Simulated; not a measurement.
# Rb2Cl6Mn2, a composed functional: a self-consistent calculation at fixed positions

Program: an electronic-structure code (development build), plane waves with its own PAW datasets. The cell is a known structure type with other elements put in, at an estimated volume. It was generated, and needn't be a real material.

## Input

Lengths are in Å, energies in eV and positions fractional. Keys for the starting density, mixing and convergence are left out.

```yaml
crystal:
  lattice:
    - [3.6642, 6.34658, 0.0]
    - [-3.6642, 6.34658, 0.0]
    - [0.0, 0.0, 6.425854]
  atoms:
    - { symbol: Rb, position: [0.3333, 0.3334, 0.75] }
    - { symbol: Rb, position: [0.6666, 0.6667, 0.25] }
    - { symbol: Cl, position: [0.16, 0.16, 0.25] }
    - { symbol: Cl, position: [0.84, 0.32, 0.75] }
    - { symbol: Cl, position: [0.68, 0.16, 0.25] }
    - { symbol: Cl, position: [0.84, 0.84, 0.75] }
    - { symbol: Cl, position: [0.16, 0.68, 0.25] }
    - { symbol: Cl, position: [0.32, 0.84, 0.75] }
    - { symbol: Mn, position: [0.0, 0.0, 0.0] }
    - { symbol: Mn, position: [0.0, 0.0, 0.5] }
kpoints:
  mp_grid: { grid: [2, 2, 2], shift: [0, 0, 0] }
magnetization:
  spin_polarized: false
scf:
  occupations: { method: fermi_dirac, width: 0.0621 }
hamiltonian:
  pseudopotentials: { kind: paw }
  xc:
    exchange: pbe
    correlation: pbe
    exx: { coeff: 0.499, omega: 0.172 }
basis:
  ecutwfc: 420
```

## Result

The hybrid ran on the mesh above. Its free energy and density were then corrected to a 3×3×3 mesh, by adding the change that a PBE run showed between the two meshes.

- Free energy: -20833.0396 eV per cell, -2083.3040 eV per atom (its zero depends on the PAW datasets)
- Valence electrons: 90
- k-points at the start of the run: 6
- Spin: not polarised

Electrons near each atom are the smooth valence density's integral over a sphere (radii in Å: Rb 1.40, Cl 1.28, Mn 1.40). The spheres may overlap, only waves up to 11 Å⁻¹ are summed, and the values aren't ionic charges.

| Atom | Electrons |
|---|---|
| Rb 1 | 7.42 |
| Rb 2 | 7.42 |
| Cl 3 | 6.23 |
| Cl 4 | 6.23 |
| Cl 5 | 6.23 |
| Cl 6 | 6.23 |
| Cl 7 | 6.23 |
| Cl 8 | 6.23 |
| Mn 9 | 13.80 |
| Mn 10 | 13.80 |

Long-wave Fourier components of the smooth valence density, as its integral over the cell times exp(-iG·r), in electrons:

| h k l | d, Å | Re | Im |
|---|---|---|---|
| 0 1 0 | 6.347 | 27.6 | 0.00 |
| 1 0 0 | 6.347 | 27.6 | 0.00 |
| 1 1 0 | 6.347 | 27.6 | 0.00 |
| 0 1 1 | 4.516 | 2.24 | 0.00 |
| 0 1 -1 | 4.516 | -2.24 | 0.00 |
| 1 0 1 | 4.516 | 2.24 | 0.00 |
| 1 0 -1 | 4.516 | -2.24 | 0.00 |
| 1 1 1 | 4.516 | -2.25 | 0.00 |
| 1 1 -1 | 4.516 | 2.25 | 0.00 |
| 1 -1 0 | 3.664 | 24.1 | 0.01 |
| 1 2 0 | 3.664 | 24.1 | 0.00 |
| 2 1 0 | 3.664 | 24.1 | 0.00 |
| 0 0 2 | 3.213 | -11.2 | 0.00 |
| 0 2 0 | 3.173 | 5.39 | 0.00 |

This state isn't known to be the ground state.
